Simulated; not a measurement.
# Na2S4Sb2, PBE with spin-orbit coupling: a self-consistent calculation at fixed positions

Program: an electronic-structure code (development build), plane waves with its own PAW datasets. The cell is strained, with displaced atoms. It was generated, and needn't be a real material.

## Input

Lengths are in Å, energies in eV and positions fractional. Keys for the starting density, mixing and convergence are left out.

```yaml
crystal:
  lattice:
    - [5.645803, -0.079358, 0.043138]
    - [-0.086214, 5.727448, 0.044388]
    - [-2.556342, -2.599991, 5.690034]
  atoms:
    - { symbol: Na, position: [0.383422, 0.610069, 0.714528] }
    - { symbol: Na, position: [0.674541, 0.399582, 0.261099] }
    - { symbol: S, position: [0.322639, 0.125188, 0.764584] }
    - { symbol: S, position: [0.689848, 0.84748, 0.254693] }
    - { symbol: Sb, position: [0.09547, 0.84534, 0.200226] }
    - { symbol: Sb, position: [0.872689, 0.07152, 0.727326] }
    - { symbol: S, position: [0.114267, 0.340058, 0.221022] }
    - { symbol: S, position: [0.932759, 0.72427, 0.810523] }
kpoints:
  mp_grid: { grid: [4, 4, 3], shift: [0.5, 0.5, 0.0] }
magnetization:
  noncollinear: true
  spin_orbit: true
scf:
  occupations: { method: gaussian, width: 0.0548 }
hamiltonian:
  pseudopotentials: { kind: paw_fr }
  xc: pbe
basis:
  ecutwfc: 420
```

## Result

- Free energy: -19558.8121 eV per cell, -2444.8515 eV per atom (its zero depends on the PAW datasets)
- Energy extrapolated to zero smearing: -19558.8121 eV per cell
- Valence electrons: 72
- k-points at the start of the run: 24
- Spin: spinor wavefunctions, with every site's spin moment under 0.01 μB

Electrons near each atom are the smooth valence density's integral over a sphere (radii in Å: Na 1.40, S 1.32, Sb 1.40). The spheres may overlap, only waves up to 11 Å⁻¹ are summed, and the values aren't ionic charges.

| Atom | Electrons |
|---|---|
| Na 1 | 8.26 |
| Na 2 | 8.35 |
| S 3 | 5.30 |
| S 4 | 5.35 |
| Sb 5 | 13.11 |
| Sb 6 | 13.14 |
| S 7 | 5.26 |
| S 8 | 5.66 |

Long-wave Fourier components of the smooth valence density, as the integral over the cell of the density times exp(-iG·r), in electrons:

| h k l | d, Å | Re | Im |
|---|---|---|---|
| 0 0 1 | 5.730 | 2.73 | -0.05 |
| 0 1 0 | 5.218 | 8.05 | 6.09 |
| 1 0 0 | 5.157 | 12.8 | 2.42 |
| 0 1 -1 | 5.023 | -2.30 | -3.53 |
| 1 0 -1 | 4.966 | 4.46 | 0.24 |
| 1 -1 0 | 4.079 | 8.31 | -0.88 |
| 1 1 -1 | 3.954 | 3.32 | -1.18 |
| 1 1 0 | 3.360 | 20.2 | 5.35 |
| 1 -1 1 | 3.324 | -20.2 | -1.54 |
| 1 -1 -1 | 3.323 | 20.0 | -10.8 |
| 0 1 1 | 3.249 | 4.03 | 7.92 |
| 1 0 1 | 3.234 | 5.36 | -4.81 |
| 1 1 -2 | 3.158 | -19.7 | 6.63 |
| 0 1 -2 | 3.109 | -6.68 | 0.70 |

This state isn't known to be the ground state.
